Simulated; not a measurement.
# Te4W5Sr2Ga4, PBE: a self-consistent calculation at fixed positions

Program: an electronic-structure code (development build), plane waves with its own PAW datasets. The cell is a stack of two films. It was generated, and needn't be a real material.

## Input

Lengths are in Å, energies in eV and positions fractional. Keys for the starting density, mixing and convergence are left out.

```yaml
crystal:
  lattice:
    - [7.644569, 0.065408, -0.011593]
    - [1.007225, -3.815106, 0.046661]
    - [-0.01779, -0.14705, 11.726883]
  atoms:
    - { symbol: Te, position: [0.351241, 0.415449, 0.491007] }
    - { symbol: Te, position: [0.237125, 0.476848, 0.171656] }
    - { symbol: Te, position: [0.775132, 0.209195, 0.087389] }
    - { symbol: Te, position: [0.914051, 0.181442, 0.41287] }
    - { symbol: W, position: [0.542698, 0.343419, 0.282728] }
    - { symbol: W, position: [0.501174, 0.925804, 0.106261] }
    - { symbol: W, position: [0.832166, 0.697436, 0.244982] }
    - { symbol: W, position: [0.599793, 0.790555, 0.461264] }
    - { symbol: W, position: [0.233218, 0.045895, 0.332258] }
    - { symbol: Sr, position: [0.134526, 0.701247, 0.966508] }
    - { symbol: Sr, position: [0.542061, 0.004722, 0.880588] }
    - { symbol: Ga, position: [0.202249, 0.188029, 0.748646] }
    - { symbol: Ga, position: [0.648797, 0.482922, 0.635494] }
    - { symbol: Ga, position: [0.337688, 0.549231, 0.7017] }
    - { symbol: Ga, position: [0.893945, 0.370883, 0.800417] }
kpoints:
  mp_grid: { grid: [3, 5, 2], shift: [0.0, 0.5, 0.5] }
magnetization:
  spin_polarized: false
scf:
  occupations: { method: fermi_dirac }
  lower_state_search: "off"
hamiltonian:
  pseudopotentials: { kind: paw }
  xc: pbe
basis:
  ecutwfc: 420
```

## Result

- Free energy: -102053.3224 eV per cell, -6803.5548 eV per atom (its zero depends on the PAW datasets)
- Energy extrapolated to zero smearing: -102053.0943 eV per cell
- Valence electrons: 206
- k-points at the start of the run: 15
- Spin: not polarised

Electrons near each atom are the smooth valence density's integral over a sphere (radii in Å: Te 1.40, W 1.40, Sr 1.40, Ga 1.40). The spheres may overlap, only waves up to 11 Å⁻¹ are summed, and the values aren't ionic charges.

| Atom | Electrons |
|---|---|
| Te 1 | 14.38 |
| Te 2 | 14.57 |
| Te 3 | 14.36 |
| Te 4 | 14.25 |
| W 5 | 12.50 |
| W 6 | 12.55 |
| W 7 | 12.40 |
| W 8 | 12.47 |
| W 9 | 12.56 |
| Sr 10 | 8.25 |
| Sr 11 | 8.24 |
| Ga 12 | 12.54 |
| Ga 13 | 12.25 |
| Ga 14 | 12.64 |
| Ga 15 | 11.94 |

Long-wave Fourier components of the smooth valence density, as its integral over the cell times exp(-iG·r), in electrons:

| h k l | d, Å | Re | Im |
|---|---|---|---|
| 0 0 1 | 11.724 | -11.7 | -25.3 |
| 1 0 0 | 7.408 | -22.9 | -3.99 |
| 1 0 -1 | 6.289 | 1.59 | 0.57 |
| 1 0 1 | 6.237 | 20.7 | 6.91 |
| 0 0 2 | 5.862 | -21.3 | -2.30 |
| 1 0 -2 | 4.618 | -10.7 | -7.36 |
| 1 0 2 | 4.576 | -8.14 | 30.3 |
| 0 0 3 | 3.908 | -9.79 | -29.8 |
| 0 1 0 | 3.823 | -20.6 | -26.1 |
| 1 1 0 | 3.801 | 2.78 | -5.20 |
| 2 0 0 | 3.704 | -22.4 | 9.17 |
| 0 1 1 | 3.662 | 17.5 | -10.1 |
| 1 1 1 | 3.638 | 6.91 | 14.5 |
| 0 1 -1 | 3.608 | 8.97 | 19.5 |

This state isn't known to be the ground state.
